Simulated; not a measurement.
# Ga4Dy4, PBE: a self-consistent calculation at fixed positions

Program: an electronic-structure code (development build), plane waves with its own PAW datasets. The cell matches entry 2310272 of the Crystallography Open Database, at 1.042 times its volume per atom.

## Input

Lengths are in Å, energies in eV and positions fractional. Keys for the starting density, mixing and convergence are left out.

```yaml
crystal:
  lattice:
    - [4.35957045, 0.0, 0.0]
    - [0.0, 11.14123712, 0.0]
    - [0.0, 0.0, -4.12334256]
  atoms:
    - { symbol: Ga, position: [0.0, 0.426, 0.75] }
    - { symbol: Ga, position: [0.5, 0.926, 0.75] }
    - { symbol: Ga, position: [0.0, 0.574, 0.25] }
    - { symbol: Ga, position: [0.5, 0.074, 0.25] }
    - { symbol: Dy, position: [0.0, 0.14, 0.75] }
    - { symbol: Dy, position: [0.5, 0.64, 0.75] }
    - { symbol: Dy, position: [0.0, 0.86, 0.25] }
    - { symbol: Dy, position: [0.5, 0.36, 0.25] }
kpoints:
  mp_grid: { grid: [4, 2, 5], shift: [0.5, 0.5, 0.5] }
magnetization:
  spin_polarized: true
scf:
  occupations: { method: fermi_dirac }
hamiltonian:
  pseudopotentials: { kind: paw }
  xc: pbe
basis:
  ecutwfc: 420
```

## Result

- Free energy: -57558.4382 eV per cell, -7194.8048 eV per atom (its zero depends on the PAW datasets)
- Energy extrapolated to zero smearing: -57558.0789 eV per cell
- Valence electrons: 132
- k-points at the start of the run: 6
- Spin: collinear
- Total spin moment of the cell: about 19.3 μB

Electrons near each atom are the smooth valence density's integral over a sphere (radii in Å: Ga 1.40, Dy 1.40). The spheres may overlap, only waves up to 11 Å⁻¹ are summed, and the values aren't ionic charges. The spin moments are the program's own, from other spheres that don't overlap.

| Atom | Electrons | Spin moment, μB |
|---|---|---|
| Ga 1 | 12.15 | 0.00 |
| Ga 2 | 12.15 | 0.00 |
| Ga 3 | 12.15 | 0.00 |
| Ga 4 | 12.15 | 0.00 |
| Dy 5 | 17.76 | 4.69 |
| Dy 6 | 17.76 | 4.69 |
| Dy 7 | 17.76 | 4.69 |
| Dy 8 | 17.76 | 4.69 |

Long-wave Fourier components of the smooth valence density, as its integral over the cell times exp(-iG·r), in electrons:

| h k l | d, Å | Re | Im |
|---|---|---|---|
| 0 2 0 | 5.571 | 15.0 | 0.00 |
| 1 1 0 | 4.060 | 0.82 | 0.00 |
| 1 -1 0 | 4.060 | 0.82 | 0.00 |
| 0 2 1 | 3.314 | 21.8 | 0.00 |
| 0 2 -1 | 3.314 | -21.8 | 0.00 |
| 1 1 1 | 2.893 | 53.7 | 0.00 |
| 1 1 -1 | 2.893 | -53.7 | 0.00 |
| 1 -1 1 | 2.893 | -53.7 | 0.00 |
| 1 -1 -1 | 2.893 | 53.7 | 0.00 |
| 1 3 0 | 2.827 | -48.2 | 0.00 |
| 1 -3 0 | 2.827 | -48.2 | 0.00 |
| 0 4 0 | 2.785 | -54.5 | 0.00 |
| 1 3 1 | 2.332 | 49.9 | 0.00 |
| 1 3 -1 | 2.332 | -49.9 | 0.00 |

This state isn't known to be the ground state. An open f shell has many self-consistent states, and a run often ends in a higher one.
